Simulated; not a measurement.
# Sr4HgCdAs4, r2SCAN: a self-consistent calculation at fixed positions

Program: an electronic-structure code (development build), plane waves with its own PAW datasets. The cell is a crystal's, with a point defect. It was generated, and needn't be a real material.

## Input

Lengths are in Å, energies in eV and positions fractional. Keys for the starting density, mixing and convergence are left out.

```yaml
crystal:
  lattice:
    - [4.624448, 0.002654, 0.072293]
    - [2.307179, -8.423315, -0.165974]
    - [-0.123393, -0.181471, -7.534686]
  atoms:
    - { symbol: Sr, position: [0.280719, 0.424315, 0.401761] }
    - { symbol: Sr, position: [0.683646, 0.578711, 0.887283] }
    - { symbol: Sr, position: [0.425132, 0.078588, 0.724941] }
    - { symbol: Sr, position: [0.504043, 0.942477, 0.254428] }
    - { symbol: Hg, position: [0.085221, 0.796443, 0.582833] }
    - { symbol: Cd, position: [0.933415, 0.182787, 0.077499] }
    - { symbol: As, position: [0.077009, 0.877502, 0.946414] }
    - { symbol: As, position: [0.900447, 0.127219, 0.427304] }
    - { symbol: As, position: [0.332667, 0.34027, 0.983471] }
    - { symbol: As, position: [0.682954, 0.655421, 0.498417] }
kpoints:
  mp_grid: { grid: [4, 2, 3], shift: [0.0, 0.0, 0.5] }
magnetization:
  spin_polarized: false
scf:
  occupations: { method: fermi_dirac }
  lower_state_search: "off"
hamiltonian:
  pseudopotentials: { kind: paw }
  xc: r2scan
basis:
  ecutwfc: 500
```

## Result

- Free energy: -55785.1527 eV per cell, -5578.5153 eV per atom (its zero depends on the PAW datasets)
- Energy extrapolated to zero smearing: -55785.1496 eV per cell
- Valence electrons: 140
- k-points at the start of the run: 14
- Spin: not polarised

Electrons near each atom are the smooth valence density's integral over a sphere (radii in Å: Sr 1.40, Hg 1.40, Cd 1.40, As 1.40). The spheres may overlap, only waves up to 11 Å⁻¹ are summed, and the values aren't ionic charges.

| Atom | Electrons |
|---|---|
| Sr 1 | 7.97 |
| Sr 2 | 8.01 |
| Sr 3 | 8.04 |
| Sr 4 | 8.07 |
| Hg 5 | 18.64 |
| Cd 6 | 18.80 |
| As 7 | 14.05 |
| As 8 | 14.13 |
| As 9 | 14.14 |
| As 10 | 14.19 |

Long-wave Fourier components of the smooth valence density, as its integral over the cell times exp(-iG·r), in electrons:

| h k l | d, Å | Re | Im |
|---|---|---|---|
| 0 1 0 | 8.417 | 18.1 | -0.69 |
| 0 0 1 | 7.525 | -0.93 | 0.74 |
| 0 1 1 | 5.749 | -17.7 | -31.0 |
| 0 1 -1 | 5.481 | 22.0 | -23.7 |
| 1 0 0 | 4.458 | 22.1 | -2.71 |
| 1 1 0 | 4.458 | 20.6 | -0.68 |
| 0 2 0 | 4.209 | -17.8 | -4.97 |
| 1 0 -1 | 3.911 | -6.91 | -9.15 |
| 1 1 -1 | 3.866 | 11.7 | -0.10 |
| 1 1 1 | 3.805 | -4.13 | -2.94 |
| 1 0 1 | 3.764 | 10.3 | -12.6 |
| 0 0 2 | 3.763 | 46.5 | 3.55 |
| 0 2 1 | 3.751 | -4.23 | 16.1 |
| 0 2 -1 | 3.600 | 5.78 | 20.7 |

This state isn't known to be the ground state.
